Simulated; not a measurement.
# NdRbO2Zr2Al4C5, PBE: a self-consistent calculation at fixed positions

Program: an electronic-structure code (development build), plane waves with its own PAW datasets. The cell is a stack of two films. It was generated, and needn't be a real material.

## Input

Lengths are in Å, energies in eV and positions fractional. Keys for the starting density, mixing and convergence are left out.

```yaml
crystal:
  lattice:
    - [3.40943, -0.002325, 0.057452]
    - [1.702701, 2.97635, 0.032401]
    - [0.339146, 0.025047, 20.692546]
  atoms:
    - { symbol: Nd, position: [0.361864, 0.505582, 0.228998] }
    - { symbol: Rb, position: [0.006166, 0.114028, 0.054866] }
    - { symbol: O, position: [0.052277, 0.060772, 0.289964] }
    - { symbol: O, position: [0.725374, 0.762127, 0.185518] }
    - { symbol: Zr, position: [0.735705, 0.634994, 0.738169] }
    - { symbol: Al, position: [0.057655, 0.919241, 0.523147] }
    - { symbol: Al, position: [0.104454, 0.944363, 0.841056] }
    - { symbol: C, position: [0.342089, 0.243486, 0.804841] }
    - { symbol: C, position: [0.060314, 0.912464, 0.689754] }
    - { symbol: Al, position: [0.480579, 0.2013, 0.939732] }
    - { symbol: Zr, position: [0.369207, 0.247889, 0.632836] }
    - { symbol: C, position: [0.69776, 0.685044, 0.564706] }
    - { symbol: C, position: [0.102275, 0.91047, 0.93049] }
    - { symbol: Al, position: [0.69962, 0.637707, 0.413895] }
    - { symbol: C, position: [0.092142, 0.947123, 0.435824] }
kpoints:
  mp_grid: { grid: [6, 6, 1], shift: [0.0, 0.0, 0.5] }
magnetization:
  spin_polarized: false
scf:
  occupations: { method: fermi_dirac }
  lower_state_search: "off"
hamiltonian:
  pseudopotentials: { kind: paw }
  xc: pbe
basis:
  ecutwfc: 420
```

## Result

- Free energy: -23505.1764 eV per cell, -1567.0118 eV per atom (its zero depends on the PAW datasets)
- Energy extrapolated to zero smearing: -23504.9129 eV per cell
- Valence electrons: 91
- k-points at the start of the run: 20
- Spin: not polarised

Electrons near each atom are the smooth valence density's integral over a sphere (radii in Å: Nd 1.40, Rb 1.40, O 0.95, Zr 1.40, Al 1.40, C 1.06). The spheres may overlap, only waves up to 11 Å⁻¹ are summed, and the values aren't ionic charges.

| Atom | Electrons |
|---|---|
| Nd 1 | 12.07 |
| Rb 2 | 7.61 |
| O 3 | 5.61 |
| O 4 | 5.78 |
| Zr 5 | 10.65 |
| Al 6 | 2.96 |
| Al 7 | 3.27 |
| C 8 | 3.95 |
| C 9 | 4.09 |
| Al 10 | 2.84 |
| Zr 11 | 10.44 |
| C 12 | 3.84 |
| C 13 | 4.07 |
| Al 14 | 2.47 |
| C 15 | 3.99 |

Long-wave Fourier components of the smooth valence density, as its integral over the cell times exp(-iG·r), in electrons:

| h k l | d, Å | Re | Im |
|---|---|---|---|
| 0 0 1 | 20.684 | -2.78 | 4.19 |
| 0 0 2 | 10.342 | -20.9 | -14.2 |
| 0 0 3 | 6.895 | 3.76 | 7.99 |
| 0 0 4 | 5.171 | 12.2 | 8.75 |
| 0 0 5 | 4.137 | 6.89 | -10.2 |
| 0 0 6 | 3.447 | -12.2 | -2.70 |
| 0 1 0 | 2.978 | 4.03 | 2.44 |
| 1 0 0 | 2.960 | 3.53 | -4.28 |
| 1 1 0 | 2.956 | 1.73 | -2.44 |
| 0 0 7 | 2.955 | -5.58 | -6.12 |
| 0 1 1 | 2.948 | 3.33 | -1.05 |
| 0 1 -1 | 2.946 | -0.40 | 0.12 |
| 1 0 1 | 2.941 | 1.06 | -2.49 |
| 1 1 1 | 2.939 | 4.46 | -12.6 |

This state isn't known to be the ground state.
